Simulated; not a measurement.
# Ho2Si4Mn4, PBE: a self-consistent calculation at fixed positions

Program: an electronic-structure code (development build), plane waves with its own PAW datasets. The cell is strained, with displaced atoms. It was generated, and needn't be a real material.

## Input

Lengths are in Å, energies in eV and positions fractional. Keys for the starting density, mixing and convergence are left out.

```yaml
crystal:
  lattice:
    - [0.280135, 8.176888, 0.217831]
    - [4.053705, 0.140067, -0.043882]
    - [2.155395, 1.969035, -5.124507]
  atoms:
    - { symbol: Ho, position: [0.056672, 0.077801, 0.936078] }
    - { symbol: Ho, position: [0.450927, 0.990792, 0.981253] }
    - { symbol: Si, position: [0.171301, 0.446537, 0.248458] }
    - { symbol: Si, position: [0.65273, 0.305575, 0.302262] }
    - { symbol: Si, position: [0.331501, 0.650399, 0.725554] }
    - { symbol: Si, position: [0.79285, 0.629041, 0.741754] }
    - { symbol: Mn, position: [0.393473, 0.254765, 0.498264] }
    - { symbol: Mn, position: [0.869923, 0.225097, 0.57377] }
    - { symbol: Mn, position: [0.11386, 0.746919, 0.469329] }
    - { symbol: Mn, position: [0.649338, 0.73009, 0.530006] }
kpoints:
  mp_grid: { grid: [3, 5, 4], shift: [0.0, 0.0, 0.5] }
magnetization:
  spin_polarized: false
scf:
  occupations: { method: fermi_dirac }
  lower_state_search: "off"
hamiltonian:
  pseudopotentials: { kind: paw }
  xc: pbe
basis:
  ecutwfc: 420
```

## Result

- Free energy: -40772.0722 eV per cell, -4077.2072 eV per atom (its zero depends on the PAW datasets)
- Energy extrapolated to zero smearing: -40771.2592 eV per cell
- Valence electrons: 118
- k-points at the start of the run: 30
- Spin: not polarised

Electrons near each atom are the smooth valence density's integral over a sphere (radii in Å: Ho 1.40, Si 1.40, Mn 1.40). The spheres may overlap, only waves up to 11 Å⁻¹ are summed, and the values aren't ionic charges.

| Atom | Electrons |
|---|---|
| Ho 1 | 19.00 |
| Ho 2 | 19.01 |
| Si 3 | 3.84 |
| Si 4 | 3.81 |
| Si 5 | 3.71 |
| Si 6 | 4.44 |
| Mn 7 | 15.01 |
| Mn 8 | 14.80 |
| Mn 9 | 14.80 |
| Mn 10 | 15.18 |

Long-wave Fourier components of the smooth valence density, as the integral over the cell of the density times exp(-iG·r), in electrons:

| h k l | d, Å | Re | Im |
|---|---|---|---|
| 1 0 0 | 7.730 | -0.51 | -8.86 |
| 0 0 1 | 5.150 | -18.4 | 14.8 |
| 1 0 1 | 5.113 | -6.18 | -9.03 |
| 2 0 0 | 3.865 | 20.4 | -1.62 |
| 0 1 1 | 3.798 | 31.9 | 1.36 |
| 1 0 -1 | 3.763 | 4.29 | -16.5 |
| 0 1 0 | 3.734 | 24.3 | -5.78 |
| 2 0 1 | 3.720 | 15.6 | 4.15 |
| 1 1 1 | 3.668 | 7.52 | -17.1 |
| 1 -1 0 | 3.450 | 2.01 | -4.02 |
| 1 1 0 | 3.280 | -1.90 | -11.6 |
| 1 -1 -1 | 3.198 | 2.97 | -3.28 |
| 2 1 1 | 2.977 | -16.8 | 5.61 |
| 2 -1 0 | 2.776 | -11.9 | 10.7 |

This state isn't known to be the ground state. Spin polarisation was switched off, and a magnetic state may lie much lower.
